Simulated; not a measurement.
# Ga2B2O6, PBE: a self-consistent calculation at fixed positions

Program: an electronic-structure code (development build), plane waves with its own PAW datasets. The cell is strained, with displaced atoms. It was generated, and needn't be a real material.

## Input

Lengths are in Å, energies in eV and positions fractional. Keys for the starting density, mixing and convergence are left out.

```yaml
crystal:
  lattice:
    - [2.295378, 3.91254, 0.010986]
    - [-2.323352, 3.928691, 0.041102]
    - [-0.021843, -2.58262, 4.797391]
  atoms:
    - { symbol: Ga, position: [0.005177, 0.999226, 0.999662] }
    - { symbol: Ga, position: [0.51012, 0.495592, 0.50314] }
    - { symbol: B, position: [0.253755, 0.249707, 0.749876] }
    - { symbol: B, position: [0.74585, 0.753304, 0.252611] }
    - { symbol: O, position: [0.551837, 0.243531, 0.745443] }
    - { symbol: O, position: [0.938859, 0.551457, 0.741953] }
    - { symbol: O, position: [0.257913, 0.943138, 0.74836] }
    - { symbol: O, position: [0.450393, 0.749339, 0.250154] }
    - { symbol: O, position: [0.054532, 0.449169, 0.250586] }
    - { symbol: O, position: [0.761179, 0.048267, 0.250402] }
kpoints:
  mp_grid: { grid: [5, 5, 4], shift: [0.0, 0.0, 0.5] }
magnetization:
  spin_polarized: false
scf:
  occupations: { method: fermi_dirac, width: 0.0582 }
  lower_state_search: "off"
hamiltonian:
  pseudopotentials: { kind: paw }
  xc: pbe
basis:
  ecutwfc: 420
```

## Result

- Free energy: -11288.4000 eV per cell, -1128.8400 eV per atom (its zero depends on the PAW datasets)
- Energy extrapolated to zero smearing: -11288.4000 eV per cell
- Valence electrons: 68
- k-points at the start of the run: 50
- Spin: not polarised

Electrons near each atom are the smooth valence density's integral over a sphere (radii in Å: Ga 1.40, B 1.15, O 0.95). The spheres may overlap, only waves up to 11 Å⁻¹ are summed, and the values aren't ionic charges.

| Atom | Electrons |
|---|---|
| Ga 1 | 12.62 |
| Ga 2 | 12.75 |
| B 3 | 5.23 |
| B 4 | 5.29 |
| O 5 | 5.96 |
| O 6 | 5.90 |
| O 7 | 5.92 |
| O 8 | 5.96 |
| O 9 | 5.89 |
| O 10 | 5.92 |

Long-wave Fourier components of the smooth valence density, as its integral over the cell times exp(-iG·r), in electrons:

| h k l | d, Å | Re | Im |
|---|---|---|---|
| 0 0 1 | 4.814 | -0.56 | 0.21 |
| 0 1 0 | 3.865 | 0.19 | 0.05 |
| 1 0 0 | 3.821 | -0.10 | 0.57 |
| 1 1 -1 | 3.771 | -0.03 | 0.23 |
| 1 0 -1 | 3.484 | 13.0 | -0.22 |
| 0 1 -1 | 3.467 | 13.0 | 0.39 |
| 1 1 0 | 3.464 | 12.7 | -0.84 |
| 0 1 1 | 2.702 | 22.1 | 0.27 |
| 1 0 1 | 2.664 | 21.3 | -1.58 |
| 1 1 -2 | 2.639 | 21.5 | -0.32 |
| 0 0 2 | 2.407 | -8.59 | -0.89 |
| 1 0 -2 | 2.340 | 0.01 | -0.16 |
| 1 1 1 | 2.340 | 0.36 | -0.15 |
| 0 1 -2 | 2.321 | -0.05 | -0.99 |

This state isn't known to be the ground state.
